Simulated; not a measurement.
# InAlF5BSc2C2, r2SCAN: a self-consistent calculation at fixed positions

Program: an electronic-structure code (development build), plane waves with its own PAW datasets. The cell is a stack of two films. It was generated, and needn't be a real material.

## Input

Lengths are in Å, energies in eV and positions fractional. Keys for the starting density, mixing and convergence are left out.

```yaml
crystal:
  lattice:
    - [5.45177, -0.057152, -0.10888]
    - [-1.131216, 3.193361, 0.013076]
    - [-0.170597, -0.023151, 8.795465]
  atoms:
    - { symbol: In, position: [0.637281, 0.796751, 0.211095] }
    - { symbol: Al, position: [0.234157, 0.109219, 0.487511] }
    - { symbol: F, position: [0.323416, 0.651432, 0.072278] }
    - { symbol: F, position: [0.939952, 0.970834, 0.34911] }
    - { symbol: F, position: [0.233709, 0.622921, 0.485303] }
    - { symbol: F, position: [0.821301, 0.400333, 0.087193] }
    - { symbol: F, position: [0.47634, 0.234048, 0.320234] }
    - { symbol: B, position: [0.172983, 0.784291, 0.668335] }
    - { symbol: Sc, position: [0.519933, 0.472219, 0.790465] }
    - { symbol: Sc, position: [0.964552, 0.180469, 0.901462] }
    - { symbol: C, position: [0.894488, 0.655197, 0.711321] }
    - { symbol: C, position: [0.397688, 0.904493, 0.613349] }
kpoints:
  mp_grid: { grid: [4, 6, 2], shift: [0.5, 0.0, 0.0] }
magnetization:
  spin_polarized: false
scf:
  occupations: { method: fermi_dirac, width: 0.0183 }
  lower_state_search: "off"
hamiltonian:
  pseudopotentials: { kind: paw }
  xc: r2scan
basis:
  ecutwfc: 500
```

## Result

- Free energy: -15136.4019 eV per cell, -1261.3668 eV per atom (its zero depends on the PAW datasets)
- Energy extrapolated to zero smearing: -15136.3986 eV per cell
- Valence electrons: 84
- k-points at the start of the run: 24
- Spin: not polarised

Electrons near each atom are the smooth valence density's integral over a sphere (radii in Å: In 1.40, Al 1.40, F 0.96, B 1.15, Sc 1.40, C 1.06). The spheres may overlap, only waves up to 11 Å⁻¹ are summed, and the values aren't ionic charges.

| Atom | Electrons |
|---|---|
| In 1 | 11.83 |
| Al 2 | 5.02 |
| F 3 | 6.75 |
| F 4 | 6.83 |
| F 5 | 7.08 |
| F 6 | 6.77 |
| F 7 | 6.82 |
| B 8 | 4.49 |
| Sc 9 | 9.84 |
| Sc 10 | 9.65 |
| C 11 | 3.93 |
| C 12 | 4.74 |

Long-wave Fourier components of the smooth valence density, as its integral over the cell times exp(-iG·r), in electrons:

| h k l | d, Å | Re | Im |
|---|---|---|---|
| 0 0 1 | 8.790 | 4.42 | -6.24 |
| 1 0 0 | 5.117 | -5.57 | 2.70 |
| 1 0 -1 | 4.499 | -4.68 | 6.48 |
| 0 0 2 | 4.395 | -8.65 | 1.92 |
| 1 0 1 | 4.349 | 8.69 | 16.3 |
| 1 0 -2 | 3.400 | 13.1 | -20.7 |
| 1 0 2 | 3.272 | 11.2 | -6.81 |
| 1 -1 0 | 3.248 | 2.60 | 8.39 |
| 0 1 0 | 3.181 | -5.44 | 5.82 |
| 1 -1 -1 | 3.066 | -4.66 | 8.62 |
| 1 -1 1 | 3.029 | 4.78 | 7.91 |
| 0 1 -1 | 2.997 | -10.6 | 1.27 |
| 0 1 1 | 2.986 | -3.06 | -12.6 |
| 0 0 3 | 2.930 | -1.24 | -5.41 |

This state isn't known to be the ground state.
